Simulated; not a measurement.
# B3LiCa4N6, PBE: a self-consistent calculation at fixed positions

Program: an electronic-structure code (development build), plane waves with its own PAW datasets. The cell is strained, with displaced atoms. It was generated, and needn't be a real material.

## Input

Lengths are in Å, energies in eV and positions fractional. Keys for the starting density, mixing and convergence are left out.

```yaml
crystal:
  lattice:
    - [-3.464384, 3.424293, 3.463746]
    - [3.425535, -3.426066, 3.42667]
    - [3.483134, 3.444816, -3.46552]
  atoms:
    - { symbol: B, position: [0.003349, 0.522124, 0.505203] }
    - { symbol: B, position: [0.477479, 0.991013, 0.504393] }
    - { symbol: B, position: [0.508769, 0.495622, 0.983185] }
    - { symbol: Li, position: [0.03279, 0.965577, 0.007038] }
    - { symbol: Ca, position: [0.520218, 0.487199, 0.500796] }
    - { symbol: Ca, position: [0.524505, 0.016286, 0.023849] }
    - { symbol: Ca, position: [0.976992, 0.007934, 0.504378] }
    - { symbol: Ca, position: [0.011841, 0.528939, 0.013918] }
    - { symbol: "N", position: [0.983309, 0.337833, 0.321948] }
    - { symbol: "N", position: [0.336056, 0.993884, 0.316836] }
    - { symbol: "N", position: [0.971441, 0.682107, 0.660103] }
    - { symbol: "N", position: [0.712634, 0.007921, 0.716507] }
    - { symbol: "N", position: [0.32546, 0.307629, 0.99092] }
    - { symbol: "N", position: [0.678993, 0.694182, 0.991853] }
kpoints:
  mp_grid: { grid: [4, 4, 4], shift: [0.0, 0.0, 0.0] }
magnetization:
  spin_polarized: false
scf:
  occupations: { method: fermi_dirac }
  lower_state_search: "off"
hamiltonian:
  pseudopotentials: { kind: paw }
  xc: pbe
basis:
  ecutwfc: 420
```

## Result

- Free energy: -10255.5569 eV per cell, -732.5398 eV per atom (its zero depends on the PAW datasets)
- Energy extrapolated to zero smearing: -10255.5569 eV per cell
- Valence electrons: 82
- k-points at the start of the run: 36
- Spin: not polarised

Electrons near each atom are the smooth valence density's integral over a sphere (radii in Å: B 1.15, Li 1.40, Ca 1.40, N 1.02). The spheres may overlap, only waves up to 11 Å⁻¹ are summed, and the values aren't ionic charges.

| Atom | Electrons |
|---|---|
| B 1 | 5.58 |
| B 2 | 4.78 |
| B 3 | 4.98 |
| Li 4 | 3.50 |
| Ca 5 | 8.68 |
| Ca 6 | 8.72 |
| Ca 7 | 8.64 |
| Ca 8 | 8.63 |
| N 9 | 5.32 |
| N 10 | 5.43 |
| N 11 | 5.38 |
| N 12 | 4.96 |
| N 13 | 5.17 |
| N 14 | 5.29 |

Long-wave Fourier components of the smooth valence density, as its integral over the cell times exp(-iG·r), in electrons:

| h k l | d, Å | Re | Im |
|---|---|---|---|
| 1 0 -1 | 4.906 | 1.19 | -2.34 |
| 0 0 1 | 4.884 | 2.06 | -0.74 |
| 0 1 -1 | 4.866 | 2.99 | 0.99 |
| 1 0 0 | 4.863 | 1.94 | 3.90 |
| 1 -1 0 | 4.858 | 1.25 | -2.39 |
| 0 1 0 | 4.851 | 2.01 | 0.68 |
| 1 -1 -1 | 3.454 | -7.13 | -4.13 |
| 1 1 -1 | 3.445 | -7.94 | 1.45 |
| 1 -1 1 | 3.434 | -8.42 | 4.58 |
| 1 0 -2 | 2.832 | -7.89 | 1.68 |
| 1 1 -2 | 2.826 | -9.22 | 1.23 |
| 2 -1 -1 | 2.822 | -10.4 | -5.78 |
| 2 0 -1 | 2.820 | -8.99 | -2.60 |
| 0 1 -2 | 2.819 | -10.5 | 1.36 |

This state isn't known to be the ground state.
